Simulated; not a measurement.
# Br6SeCs2, PBE: a self-consistent calculation at fixed positions

Program: an electronic-structure code (development build), plane waves with its own PAW datasets. The cell is a known structure type with other elements put in, at an estimated volume. It was generated, and needn't be a real material.

## Input

Lengths are in Å, energies in eV and positions fractional. Keys for the starting density, mixing and convergence are left out.

```yaml
crystal:
  lattice:
    - [0.0, 5.403749, 5.403749]
    - [5.403749, 0.0, 5.403749]
    - [5.403749, 5.403749, 0.0]
  atoms:
    - { symbol: Br, position: [0.7514, 0.2486, 0.2486] }
    - { symbol: Br, position: [0.2486, 0.7514, 0.2486] }
    - { symbol: Br, position: [0.2486, 0.7514, 0.7514] }
    - { symbol: Br, position: [0.7514, 0.2486, 0.7514] }
    - { symbol: Br, position: [0.2486, 0.2486, 0.7514] }
    - { symbol: Br, position: [0.7514, 0.7514, 0.2486] }
    - { symbol: Se, position: [0.0, 0.0, 0.0] }
    - { symbol: Cs, position: [0.25, 0.25, 0.25] }
    - { symbol: Cs, position: [0.75, 0.75, 0.75] }
kpoints:
  mp_grid: { grid: [3, 3, 3], shift: [0.0, 0.0, 0.0] }
magnetization:
  spin_polarized: false
scf:
  occupations: { method: fermi_dirac }
  lower_state_search: "off"
hamiltonian:
  pseudopotentials: { kind: paw }
  xc: pbe
basis:
  ecutwfc: 420
```

## Result

- Free energy: -33518.2449 eV per cell, -3724.2494 eV per atom (its zero depends on the PAW datasets)
- Energy extrapolated to zero smearing: -33518.2445 eV per cell
- Valence electrons: 76
- k-points at the start of the run: 4
- Spin: not polarised

Electrons near each atom are the smooth valence density's integral over a sphere (radii in Å: Br 1.40, Se 1.40, Cs 1.40). The spheres may overlap, only waves up to 11 Å⁻¹ are summed, and the values aren't ionic charges.

| Atom | Electrons |
|---|---|
| Br 1 | 6.00 |
| Br 2 | 6.00 |
| Br 3 | 6.00 |
| Br 4 | 6.00 |
| Br 5 | 6.00 |
| Br 6 | 6.00 |
| Se 7 | 14.55 |
| Cs 8 | 6.67 |
| Cs 9 | 6.67 |

Long-wave Fourier components of the smooth valence density, as its integral over the cell times exp(-iG·r), in electrons:

| h k l | d, Å | Re | Im |
|---|---|---|---|
| 1 1 1 | 6.240 | 14.5 | 0.00 |
| 0 0 1 | 6.240 | 14.5 | 0.00 |
| 0 1 0 | 6.240 | 14.5 | 0.00 |
| 1 0 0 | 6.240 | 14.5 | 0.00 |
| 0 1 1 | 5.404 | 12.1 | 0.00 |
| 1 0 1 | 5.404 | 12.1 | 0.00 |
| 1 1 0 | 5.404 | 12.1 | 0.00 |
| 1 1 2 | 3.821 | 12.6 | 0.00 |
| 1 -1 0 | 3.821 | 12.6 | 0.00 |
| 1 2 1 | 3.821 | 12.6 | 0.00 |
| 2 1 1 | 3.821 | 12.6 | 0.00 |
| 0 1 -1 | 3.821 | 12.6 | 0.00 |
| 1 0 -1 | 3.821 | 12.6 | 0.00 |
| 1 2 2 | 3.259 | 11.1 | 0.00 |

This state isn't known to be the ground state.
